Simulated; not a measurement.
# YbMn2Sb2, PBE: a self-consistent calculation at fixed positions

Program: an electronic-structure code (development build), plane waves with its own PAW datasets. The cell is strained, with displaced atoms. It was generated, and needn't be a real material.

## Input

Lengths are in Å, energies in eV and positions fractional. Keys for the starting density, mixing and convergence are left out.

```yaml
crystal:
  lattice:
    - [4.418801, 0.000951, 0.010636]
    - [-2.208577, 3.827523, -0.073849]
    - [0.017497, -0.130179, 7.240368]
  atoms:
    - { symbol: Yb, position: [0.978745, 0.983876, 0.988317] }
    - { symbol: Mn, position: [0.31788, 0.651046, 0.616438] }
    - { symbol: Mn, position: [0.635546, 0.308344, 0.371671] }
    - { symbol: Sb, position: [0.347008, 0.670578, 0.254338] }
    - { symbol: Sb, position: [0.651142, 0.320894, 0.751036] }
kpoints:
  mp_grid: { grid: [5, 5, 3], shift: [0.0, 0.0, 0.0] }
magnetization:
  spin_polarized: false
scf:
  occupations: { method: gaussian, width: 0.1015 }
  lower_state_search: "off"
hamiltonian:
  pseudopotentials: { kind: paw }
  xc: pbe
basis:
  ecutwfc: 420
```

## Result

- Free energy: -34560.2790 eV per cell, -6912.0558 eV per atom (its zero depends on the PAW datasets)
- Energy extrapolated to zero smearing: -34560.2459 eV per cell
- Valence electrons: 84
- k-points at the start of the run: 38
- Spin: not polarised

Electrons near each atom are the smooth valence density's integral over a sphere (radii in Å: Yb 1.40, Mn 1.40, Sb 1.40). The spheres may overlap, only waves up to 11 Å⁻¹ are summed, and the values aren't ionic charges.

| Atom | Electrons |
|---|---|
| Yb 1 | 22.02 |
| Mn 2 | 14.23 |
| Mn 3 | 14.24 |
| Sb 4 | 13.28 |
| Sb 5 | 13.26 |

Long-wave Fourier components of the smooth valence density, as its integral over the cell times exp(-iG·r), in electrons:

| h k l | d, Å | Re | Im |
|---|---|---|---|
| 0 0 1 | 7.237 | 1.67 | 0.88 |
| 1 0 0 | 3.828 | -6.50 | 0.54 |
| 0 1 0 | 3.826 | -2.25 | 0.20 |
| 1 -1 0 | 3.826 | -2.67 | 0.59 |
| 0 0 2 | 3.618 | -1.75 | 3.41 |
| 0 1 -1 | 3.434 | 21.4 | 1.65 |
| 1 -1 1 | 3.413 | 29.0 | 0.86 |
| 1 0 -1 | 3.403 | 29.3 | 0.95 |
| 1 0 1 | 3.364 | 22.6 | 7.74 |
| 1 -1 -1 | 3.352 | 21.5 | -1.05 |
| 0 1 1 | 3.333 | 28.4 | 2.19 |
| 0 1 -2 | 2.677 | 5.72 | -1.15 |
| 1 -1 2 | 2.658 | 38.5 | 3.86 |
| 1 0 -2 | 2.648 | 39.7 | 1.28 |

This state isn't known to be the ground state.
